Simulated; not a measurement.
# Sm4GaGe4Ni2, PBE: a self-consistent calculation at fixed positions

Program: an electronic-structure code (development build), plane waves with its own PAW datasets. The cell is a known structure type with other elements put in, then strained and with its atoms displaced. It was generated, and needn't be a real material.

## Input

Lengths are in Å, energies in eV and positions fractional. Keys for the starting density, mixing and convergence are left out.

```yaml
crystal:
  lattice:
    - [0.006544, 4.294357, -0.022512]
    - [7.852386, -2.13523, 0.037779]
    - [2.256915, 0.038938, -6.728328]
  atoms:
    - { symbol: Sm, position: [0.418399, 0.821936, 0.389141] }
    - { symbol: Sm, position: [0.594622, 0.184782, 0.605378] }
    - { symbol: Sm, position: [0.346335, 0.69095, 0.939673] }
    - { symbol: Sm, position: [0.662404, 0.308277, 0.070921] }
    - { symbol: Ga, position: [0.007621, 0.992737, 0.001587] }
    - { symbol: Ge, position: [0.202393, 0.40655, 0.725448] }
    - { symbol: Ge, position: [0.807203, 0.590467, 0.272089] }
    - { symbol: Ge, position: [0.059856, 0.129929, 0.336934] }
    - { symbol: Ge, position: [0.937053, 0.875918, 0.654291] }
    - { symbol: Ni, position: [0.214427, 0.431708, 0.363898] }
    - { symbol: Ni, position: [0.785463, 0.566148, 0.649013] }
kpoints:
  mp_grid: { grid: [4, 3, 3], shift: [0.5, 0.5, 0.0] }
magnetization:
  spin_polarized: false
scf:
  occupations: { method: fermi_dirac }
  lower_state_search: "off"
hamiltonian:
  pseudopotentials: { kind: paw }
  xc: pbe
basis:
  ecutwfc: 420
```

## Result

- Free energy: -65610.5511 eV per cell, -5964.5956 eV per atom (its zero depends on the PAW datasets)
- Energy extrapolated to zero smearing: -65609.0249 eV per cell
- Valence electrons: 169
- k-points at the start of the run: 18
- Spin: not polarised

Electrons near each atom are the smooth valence density's integral over a sphere (radii in Å: Sm 1.40, Ga 1.40, Ge 1.40, Ni 1.38). The spheres may overlap, only waves up to 11 Å⁻¹ are summed, and the values aren't ionic charges.

| Atom | Electrons |
|---|---|
| Sm 1 | 13.76 |
| Sm 2 | 13.77 |
| Sm 3 | 13.74 |
| Sm 4 | 13.73 |
| Ga 5 | 11.80 |
| Ge 6 | 13.11 |
| Ge 7 | 13.10 |
| Ge 8 | 13.18 |
| Ge 9 | 13.16 |
| Ni 10 | 17.76 |
| Ni 11 | 17.70 |

Long-wave Fourier components of the smooth valence density, as its integral over the cell times exp(-iG·r), in electrons:

| h k l | d, Å | Re | Im |
|---|---|---|---|
| 0 1 0 | 7.456 | -21.2 | -0.48 |
| 0 0 1 | 6.736 | -23.1 | -0.89 |
| 0 1 1 | 6.031 | -0.25 | 0.75 |
| 0 1 -1 | 4.362 | 14.4 | 2.50 |
| 1 -1 0 | 4.127 | 11.2 | 0.10 |
| 1 0 0 | 4.126 | 14.4 | 0.61 |
| 0 2 1 | 3.809 | -11.8 | 0.02 |
| 0 2 0 | 3.728 | 9.08 | 1.87 |
| 1 0 1 | 3.681 | -11.7 | -0.55 |
| 1 -1 -1 | 3.646 | -12.6 | -2.95 |
| 0 1 2 | 3.512 | 14.3 | 0.56 |
| 1 -1 1 | 3.404 | 6.81 | -0.40 |
| 1 0 -1 | 3.375 | 6.35 | 0.01 |
| 0 0 2 | 3.368 | -7.89 | -1.20 |

This state isn't known to be the ground state.
